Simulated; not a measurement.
# Cd8Er4, PBE: a self-consistent calculation at fixed positions

Program: an electronic-structure code (development build), plane waves with its own PAW datasets. The cell is a slab in vacuum. It was generated, and needn't be a real material.

## Input

Lengths are in Å, energies in eV and positions fractional. Keys for the starting density, mixing and convergence are left out.

```yaml
crystal:
  lattice:
    - [6.123806, 0.0, 0.0]
    - [-3.117006, 5.405977, 0.0]
    - [0.0, 0.0, 24.98482693]
  atoms:
    - { symbol: Cd, position: [0.879651, 0.607133, 0.46953558] }
    - { symbol: Cd, position: [0.181701, 0.179321, 0.65356654] }
    - { symbol: Cd, position: [0.384315, 0.066408, 0.47227039] }
    - { symbol: Cd, position: [0.727932, 0.76688, 0.65979352] }
    - { symbol: Cd, position: [0.745214, 0.266159, 0.36364028] }
    - { symbol: Cd, position: [0.058046, 0.945545, 0.55769156] }
    - { symbol: Cd, position: [0.894858, 0.071829, 0.46402781] }
    - { symbol: Cd, position: [0.173014, 0.713422, 0.65231724] }
    - { symbol: Er, position: [0.066168, 0.913331, 0.34020648] }
    - { symbol: Er, position: [0.387879, 0.552584, 0.53986944] }
    - { symbol: Er, position: [0.358321, 0.61885, 0.3912668] }
    - { symbol: Er, position: [0.715693, 0.187579, 0.5828268] }
kpoints:
  mp_grid: { grid: [4, 4, 1], shift: [0.5, 0.0, 0.0] }
magnetization:
  spin_polarized: false
scf:
  occupations: { method: fermi_dirac }
  lower_state_search: "off"
hamiltonian:
  pseudopotentials: { kind: paw }
  xc: pbe
efield:
  axis: 3
  dipole_correction: true
basis:
  ecutwfc: 420
```

## Result

- Free energy: -114380.0046 eV per cell, -9531.6670 eV per atom (its zero depends on the PAW datasets)
- Energy extrapolated to zero smearing: -114378.8052 eV per cell
- Valence electrons: 248
- k-points at the start of the run: 8
- Spin: not polarised

Electrons near each atom are the smooth valence density's integral over a sphere (radii in Å: Cd 1.40, Er 1.40). The spheres may overlap, only waves up to 11 Å⁻¹ are summed, and the values aren't ionic charges.

| Atom | Electrons |
|---|---|
| Cd 1 | 18.75 |
| Cd 2 | 18.76 |
| Cd 3 | 18.77 |
| Cd 4 | 18.71 |
| Cd 5 | 18.66 |
| Cd 6 | 18.89 |
| Cd 7 | 18.77 |
| Cd 8 | 18.69 |
| Er 9 | 19.90 |
| Er 10 | 19.92 |
| Er 11 | 19.90 |
| Er 12 | 19.93 |

Long-wave Fourier components of the smooth valence density, as the integral over the cell of the density times exp(-iG·r), in electrons:

| h k l | d, Å | Re | Im |
|---|---|---|---|
| 0 0 1 | 24.985 | -192 | 13.8 |
| 0 0 2 | 12.492 | 68.9 | -13.8 |
| 0 0 3 | 8.328 | 29.9 | 0.62 |
| 0 0 4 | 6.246 | -45.7 | 11.7 |
| 0 1 0 | 5.406 | 29.7 | 14.3 |
| 1 -1 0 | 5.352 | 11.9 | -8.63 |
| 1 0 0 | 5.305 | 29.0 | -7.58 |
| 0 1 1 | 5.284 | -29.9 | -4.07 |
| 0 1 -1 | 5.284 | -13.4 | -8.76 |
| 1 -1 1 | 5.233 | -13.0 | 22.5 |
| 1 -1 -1 | 5.233 | 0.41 | -12.5 |
| 1 0 1 | 5.189 | -10.5 | 4.46 |
| 1 0 -1 | 5.189 | -25.4 | 2.50 |
| 0 0 5 | 4.997 | -2.93 | -11.1 |

This state isn't known to be the ground state. Spin polarisation was switched off, and a magnetic state may lie much lower.
